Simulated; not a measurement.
# Rh2B2Sr, r2SCAN: a self-consistent calculation at fixed positions

Program: an electronic-structure code (development build), plane waves with its own PAW datasets. The cell is a known structure type with other elements put in, at an estimated volume. It was generated, and needn't be a real material.

## Input

Lengths are in Å, energies in eV and positions fractional. Keys for the starting density, mixing and convergence are left out.

```yaml
crystal:
  lattice:
    - [0.0, 3.766811, 0.0]
    - [3.766811, 0.0, 0.0]
    - [1.883405, 1.883405, -5.459722]
  atoms:
    - { symbol: Rh, position: [0.75, 0.25, 0.5] }
    - { symbol: Rh, position: [0.25, 0.75, 0.5] }
    - { symbol: B, position: [0.375, 0.375, 0.25] }
    - { symbol: B, position: [0.625, 0.625, 0.75] }
    - { symbol: Sr, position: [0.0, 0.0, 0.0] }
kpoints:
  mp_grid: { grid: [5, 5, 4], shift: [0.5, 0.5, 0.0] }
magnetization:
  spin_polarized: false
scf:
  occupations: { method: fermi_dirac }
  lower_state_search: "off"
hamiltonian:
  pseudopotentials: { kind: paw }
  xc: r2scan
basis:
  ecutwfc: 500
```

## Result

- Free energy: -16699.7497 eV per cell, -3339.9499 eV per atom (its zero depends on the PAW datasets)
- Energy extrapolated to zero smearing: -16699.6980 eV per cell
- Valence electrons: 50
- k-points at the start of the run: 33
- Spin: not polarised

Electrons near each atom are the smooth valence density's integral over a sphere (radii in Å: Rh 1.40, B 1.15, Sr 1.40). The spheres may overlap, only waves up to 11 Å⁻¹ are summed, and the values aren't ionic charges.

| Atom | Electrons |
|---|---|
| Rh 1 | 16.43 |
| Rh 2 | 16.43 |
| B 3 | 2.55 |
| B 4 | 2.55 |
| Sr 5 | 8.11 |

Long-wave Fourier components of the smooth valence density, as the integral over the cell of the density times exp(-iG·r), in electrons:

| h k l | d, Å | Re | Im |
|---|---|---|---|
| 0 0 1 | 5.460 | -21.8 | 0.00 |
| 0 1 0 | 3.561 | 3.17 | 0.00 |
| 0 1 1 | 3.561 | 3.17 | 0.00 |
| 1 0 0 | 3.561 | 3.17 | 0.00 |
| 1 0 1 | 3.561 | 3.17 | 0.00 |
| 0 0 2 | 2.730 | 21.4 | 0.00 |
| 1 1 1 | 2.663 | -13.1 | 0.00 |
| 1 -1 0 | 2.663 | -13.1 | 0.00 |
| 0 1 2 | 2.618 | 5.28 | 0.00 |
| 0 1 -1 | 2.618 | 5.28 | 0.00 |
| 1 0 2 | 2.618 | 5.28 | 0.00 |
| 1 0 -1 | 2.618 | 5.28 | 0.00 |
| 1 1 0 | 2.394 | 20.4 | 0.00 |
| 1 1 2 | 2.394 | 20.4 | 0.00 |

This state isn't known to be the ground state.
